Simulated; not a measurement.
# LuH2, PBE: a self-consistent calculation at fixed positions

Program: an electronic-structure code (development build), plane waves with its own PAW datasets. The cell matches entry 9009021 of the Crystallography Open Database, at 1.008 times its volume per atom.

## Input

Lengths are in Å, energies in eV and positions fractional. Keys for the starting density, mixing and convergence are left out.

```yaml
crystal:
  lattice:
    - [0.0, 2.523072, 2.523072]
    - [2.523072, 0.0, 2.523072]
    - [2.523072, 2.523072, 0.0]
  atoms:
    - { symbol: Lu, position: [0.0, 0.0, 0.0] }
    - { symbol: H, position: [0.25, 0.25, 0.25] }
    - { symbol: H, position: [0.75, 0.75, 0.75] }
kpoints:
  mp_grid: { grid: [6, 6, 6], shift: [0.0, 0.0, 0.0] }
magnetization:
  spin_polarized: false
scf:
  occupations: { method: fermi_dirac }
  lower_state_search: "off"
hamiltonian:
  pseudopotentials: { kind: paw }
  xc: pbe
basis:
  ecutwfc: 420
```

## Result

- Free energy: -14766.1468 eV per cell, -4922.0489 eV per atom (its zero depends on the PAW datasets)
- Energy extrapolated to zero smearing: -14766.1386 eV per cell
- Valence electrons: 27
- k-points at the start of the run: 16
- Spin: not polarised

Electrons near each atom are the smooth valence density's integral over a sphere (radii in Å: Lu 1.40, H 0.66). The spheres may overlap, only waves up to 11 Å⁻¹ are summed, and the values aren't ionic charges.

| Atom | Electrons |
|---|---|
| Lu 1 | 22.94 |
| H 2 | 0.70 |
| H 3 | 0.70 |

Long-wave Fourier components of the smooth valence density, as its integral over the cell times exp(-iG·r), in electrons:

| h k l | d, Å | Re | Im |
|---|---|---|---|
| 0 0 1 | 2.913 | 16.8 | 0.00 |
| 0 1 0 | 2.913 | 16.8 | 0.00 |
| 1 0 0 | 2.913 | 16.8 | 0.00 |
| 1 1 1 | 2.913 | 16.8 | 0.00 |
| 0 1 1 | 2.523 | 14.1 | 0.00 |
| 1 0 1 | 2.523 | 14.1 | 0.00 |
| 1 1 0 | 2.523 | 14.1 | 0.00 |
| 0 1 -1 | 1.784 | 11.9 | 0.00 |
| 1 0 -1 | 1.784 | 11.9 | 0.00 |
| 1 1 2 | 1.784 | 11.9 | 0.00 |
| 1 2 1 | 1.784 | 11.9 | 0.00 |
| 1 -1 0 | 1.784 | 11.9 | 0.00 |
| 2 1 1 | 1.784 | 11.9 | 0.00 |
| 0 1 2 | 1.522 | 8.77 | 0.00 |

This state isn't known to be the ground state.
